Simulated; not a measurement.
# K2PtS2, a composed functional: a self-consistent calculation at fixed positions

Program: an electronic-structure code (development build), plane waves with its own PAW datasets. The cell is strained, with displaced atoms. It was generated, and needn't be a real material.

## Input

Lengths are in Å, energies in eV and positions fractional. Keys for the starting density, mixing and convergence are left out.

```yaml
crystal:
  lattice:
    - [-0.05033, 0.003568, 3.702622]
    - [4.775126, -3.581468, 1.78211]
    - [4.811351, 3.5628, -1.913474]
  atoms:
    - { symbol: K, position: [0.537791, 0.667652, 0.71969] }
    - { symbol: K, position: [0.549305, 0.340585, 0.312714] }
    - { symbol: Pt, position: [0.047758, 0.984739, 0.005826] }
    - { symbol: S, position: [0.697251, 0.819992, 0.238362] }
    - { symbol: S, position: [0.364501, 0.209414, 0.805791] }
kpoints:
  mp_grid: { grid: [6, 3, 3], shift: [0.0, 0.0, 0.5] }
magnetization:
  spin_polarized: false
scf:
  occupations: { method: fermi_dirac }
  lower_state_search: "off"
hamiltonian:
  pseudopotentials: { kind: paw }
  xc: { exchange: rpw86, correlation: none }
basis:
  ecutwfc: 420
```

## Result

- Free energy: -17343.5194 eV per cell, -3468.7039 eV per atom (its zero depends on the PAW datasets)
- Energy extrapolated to zero smearing: -17343.5190 eV per cell
- Valence electrons: 48
- k-points at the start of the run: 28
- Spin: not polarised

Electrons near each atom are the smooth valence density's integral over a sphere (radii in Å: K 1.40, Pt 1.40, S 1.32). The spheres may overlap, only waves up to 11 Å⁻¹ are summed, and the values aren't ionic charges.

| Atom | Electrons |
|---|---|
| K 1 | 7.85 |
| K 2 | 7.84 |
| Pt 3 | 17.14 |
| S 4 | 5.53 |
| S 5 | 5.45 |

Long-wave Fourier components of the smooth valence density, as the integral over the cell of the density times exp(-iG·r), in electrons:

| h k l | d, Å | Re | Im |
|---|---|---|---|
| 0 1 0 | 5.740 | 11.1 | 1.38 |
| 0 0 1 | 5.719 | 13.2 | -0.40 |
| 0 1 1 | 4.792 | 14.0 | 0.05 |
| 0 1 -1 | 3.574 | 17.6 | 2.23 |
| 1 0 -1 | 3.485 | 8.23 | -3.38 |
| 1 1 0 | 3.422 | 11.5 | -2.39 |
| 1 0 0 | 3.289 | -2.20 | 0.04 |
| 1 1 -1 | 3.284 | 1.30 | 0.12 |
| 0 2 1 | 2.921 | 21.8 | -0.58 |
| 0 1 2 | 2.912 | 19.3 | -1.95 |
| 0 2 0 | 2.870 | 1.92 | 2.88 |
| 0 0 2 | 2.860 | -1.85 | 2.09 |
| 1 -1 -1 | 2.745 | 13.0 | -4.56 |
| 1 0 -2 | 2.738 | 18.1 | -2.77 |

This state isn't known to be the ground state.
